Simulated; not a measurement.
# W2Fe2Ba4O12, PBE +U: a self-consistent calculation at fixed positions

Program: an electronic-structure code (development build), plane waves with its own PAW datasets. The cell matches entry 1531103 of the Crystallography Open Database, at 0.964 times its volume per atom.

## Input

Lengths are in Å, energies in eV and positions fractional. Keys for the starting density, mixing and convergence are left out.

```yaml
crystal:
  lattice:
    - [0.0, 5.67407786, 0.0]
    - [2.83703893, -2.83703893, 4.00557422]
    - [-5.67407786, 0.0, 8.01114844]
  atoms:
    - { symbol: W, position: [0.0, 0.0, 0.0], spin: 5.0 }
    - { symbol: W, position: [0.5, 0.0, 0.5], spin: 5.0 }
    - { symbol: Fe, position: [0.25, 0.5, 0.25], spin: 3.0 }
    - { symbol: Fe, position: [0.75, 0.5, 0.75], spin: -3.0 }
    - { symbol: Ba, position: [0.125, 0.25, 0.625] }
    - { symbol: Ba, position: [0.625, 0.25, 0.125] }
    - { symbol: Ba, position: [0.375, 0.75, 0.875] }
    - { symbol: Ba, position: [0.875, 0.75, 0.375] }
    - { symbol: O, position: [0.359, 0.238, 0.881] }
    - { symbol: O, position: [0.859, 0.238, 0.381] }
    - { symbol: O, position: [0.118, 0.76, 0.12] }
    - { symbol: O, position: [0.618, 0.76, 0.62] }
    - { symbol: O, position: [0.141, 0.762, 0.619] }
    - { symbol: O, position: [0.641, 0.762, 0.119] }
    - { symbol: O, position: [0.382, 0.24, 0.38] }
    - { symbol: O, position: [0.882, 0.24, 0.88] }
    - { symbol: O, position: [0.118, 0.236, 0.118] }
    - { symbol: O, position: [0.618, 0.236, 0.618] }
    - { symbol: O, position: [0.382, 0.764, 0.382] }
    - { symbol: O, position: [0.882, 0.764, 0.882] }
kpoints:
  mp_grid: { grid: [4, 4, 2], shift: [0.0, 0.5, 0.5] }
magnetization:
  spin_polarized: true
scf:
  occupations: { method: fermi_dirac, width: 0.0183 }
  lower_state_search: "off"
hamiltonian:
  pseudopotentials: { kind: paw }
  xc: pbe
  hubbard: { projectors: atomic, sites: [{ species: Fe, l: d, u_eff: 5.69 }] }
basis:
  ecutwfc: 420
```

## Result

- Free energy: -60351.6229 eV per cell, -3017.5811 eV per atom (its zero depends on the PAW datasets)
- Valence electrons: 172
- Spin: collinear
- Total spin moment of the cell: about 0.0 μB

Electrons near each atom are the smooth valence density's integral over a sphere (radii in Å: W 1.40, Fe 1.40, Ba 1.40, O 0.95). The spheres may overlap, only waves up to 11 Å⁻¹ are summed, and the values aren't ionic charges. The spin moments are the program's own, from other spheres that don't overlap.

| Atom | Electrons | Spin moment, μB |
|---|---|---|
| W 1 | 13.70 | 0.00 |
| W 2 | 13.70 | 0.00 |
| Fe 3 | 15.52 | 3.45 |
| Fe 4 | 15.52 | -3.45 |
| Ba 5 | 7.43 | 0.00 |
| Ba 6 | 7.43 | 0.00 |
| Ba 7 | 7.43 | 0.00 |
| Ba 8 | 7.43 | 0.00 |
| O 9 | 5.77 | -0.02 |
| O 10 | 5.77 | 0.02 |
| O 11 | 5.77 | 0.02 |
| O 12 | 5.77 | -0.02 |
| O 13 | 5.77 | -0.02 |
| O 14 | 5.77 | 0.02 |
| O 15 | 5.77 | 0.02 |
| O 16 | 5.77 | -0.02 |
| O 17 | 5.78 | 0.02 |
| O 18 | 5.78 | -0.02 |
| O 19 | 5.78 | 0.02 |
| O 20 | 5.78 | -0.02 |

Long-wave Fourier components of the smooth valence density, as its integral over the cell times exp(-iG·r), in electrons:

| h k l | d, Å | Re | Im |
|---|---|---|---|
| 1 0 0 | 4.838 | 0.00 | -0.03 |
| 1 -1 0 | 4.838 | 0.00 | 0.03 |
| 0 0 2 | 4.630 | -1.84 | 0.00 |
| 0 1 0 | 4.630 | -1.83 | 0.00 |
| 1 0 1 | 4.630 | -1.84 | 0.00 |
| 1 -1 -1 | 4.630 | -1.83 | 0.00 |
| 1 0 -1 | 4.012 | 44.0 | 0.00 |
| 1 -1 1 | 4.012 | 44.0 | 0.00 |
| 0 1 2 | 4.006 | 44.1 | 0.00 |
| 0 1 -1 | 3.682 | 0.00 | 0.10 |
| 1 0 2 | 3.679 | 0.00 | 0.02 |
| 1 -1 -2 | 3.679 | 0.00 | -0.02 |
| 1 0 -2 | 3.088 | 0.00 | -0.06 |
| 1 -1 2 | 3.088 | 0.00 | 0.05 |

This state isn't known to be the ground state.
